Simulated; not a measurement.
# F6FeNb, PBEsol +U with spin-orbit coupling: a self-consistent calculation at fixed positions

Program: an electronic-structure code (development build), plane waves with its own PAW datasets. The cell is strained, with displaced atoms. It was generated, and needn't be a real material.

## Input

Lengths are in Å, energies in eV and positions fractional. Keys for the starting density, mixing and convergence are left out.

```yaml
crystal:
  lattice:
    - [5.067204, -0.02273, 0.282202]
    - [-2.553287, 4.662748, -0.309917]
    - [-2.29594, 1.393128, 4.561224]
  atoms:
    - { symbol: F, position: [0.353211, 0.285193, 0.260623] }
    - { symbol: F, position: [0.783017, 0.905622, 0.233625] }
    - { symbol: F, position: [0.182574, 0.696436, 0.278947] }
    - { symbol: F, position: [0.650479, 0.760366, 0.766908] }
    - { symbol: F, position: [0.281905, 0.147458, 0.753822] }
    - { symbol: F, position: [0.843048, 0.426874, 0.726604] }
    - { symbol: Fe, position: [0.992831, 0.005871, 0.03923], spin: 4, spin_axis: [0.99844, -0.00448, 0.05561] }
    - { symbol: Nb, position: [0.509068, 0.473632, 0.528298], spin: 1, spin_axis: [0.99844, -0.00448, 0.05561] }
kpoints:
  mp_grid: { grid: [4, 4, 4], shift: [0.0, 0.5, 0.0] }
magnetization:
  noncollinear: true
  spin_orbit: true
scf:
  occupations: { method: fermi_dirac }
hamiltonian:
  pseudopotentials: { kind: paw_fr }
  xc: pbesol
  hubbard:
    projectors: all-electron-ortho-atomic
    sites:
      - { species: Fe, l: d, u_eff: 5.4 }
      - { species: Nb, l: d, u_eff: 3.44 }
basis:
  ecutwfc: 420
```

## Result

- Free energy: -13743.7999 eV per cell, -1717.9750 eV per atom (its zero depends on the PAW datasets)
- Energy extrapolated to zero smearing: -13743.7999 eV per cell
- Valence electrons: 71
- k-points at the start of the run: 64
- Spin: spinor wavefunctions
- Total spin moment of the cell: about (2.6, -0.4, -1.4) μB

Electrons near each atom are the smooth valence density's integral over a sphere (radii in Å: F 0.96, Fe 1.40, Nb 1.40). The spheres may overlap, only waves up to 11 Å⁻¹ are summed, and the values aren't ionic charges. The spin moments are the program's own, under a smooth weight round each atom that overlaps its neighbours', so an atom can show some of a neighbour's spin and they needn't add up to the total.

| Atom | Electrons | Spin moment (x, y, z), μB |
|---|---|---|
| F 1 | 6.88 | 0.05, -0.01, -0.03 |
| F 2 | 7.01 | 0.67, -0.08, -0.35 |
| F 3 | 6.71 | 0.09, -0.01, -0.05 |
| F 4 | 6.75 | 0.07, -0.01, -0.04 |
| F 5 | 6.82 | -0.04, -0.01, 0.01 |
| F 6 | 6.88 | -0.05, 0.00, 0.01 |
| Fe 7 | 17.02 | 3.02, -0.36, -1.57 |
| Nb 8 | 12.93 | -0.54, 0.03, 0.24 |

Eigenvalues of the Hubbard occupation matrices (spin and orbital together):

- Fe 7 3d: 0.05 0.06 0.07 0.15 0.97 0.99 0.99 1.00 1.00 1.00
- Nb 8 4d: 0.15 0.19 0.20 0.20 0.20 0.25 0.25 0.27 0.28 0.96

Long-wave Fourier components of the smooth valence density, as its integral over the cell times exp(-iG·r), in electrons:

| h k l | d, Å | Re | Im |
|---|---|---|---|
| 0 0 1 | 4.729 | 2.84 | -1.66 |
| 0 1 0 | 4.508 | 4.64 | 0.04 |
| 1 0 0 | 4.300 | 2.84 | 0.68 |
| 1 -1 -1 | 4.091 | 1.34 | 6.29 |
| 1 -1 0 | 3.999 | 28.3 | -3.34 |
| 0 1 1 | 3.764 | 26.5 | -5.97 |
| 1 0 -1 | 3.660 | 26.9 | 7.67 |
| 0 1 -1 | 2.920 | 14.6 | 7.81 |
| 1 0 1 | 2.852 | 8.84 | -3.68 |
| 1 -2 -1 | 2.642 | 1.73 | -5.34 |
| 1 1 0 | 2.635 | 5.25 | 2.94 |
| 1 -1 -2 | 2.613 | 8.09 | 8.25 |
| 1 -1 1 | 2.542 | 11.0 | 1.48 |
| 2 -1 -1 | 2.523 | 2.78 | 3.78 |

This state isn't known to be the ground state.
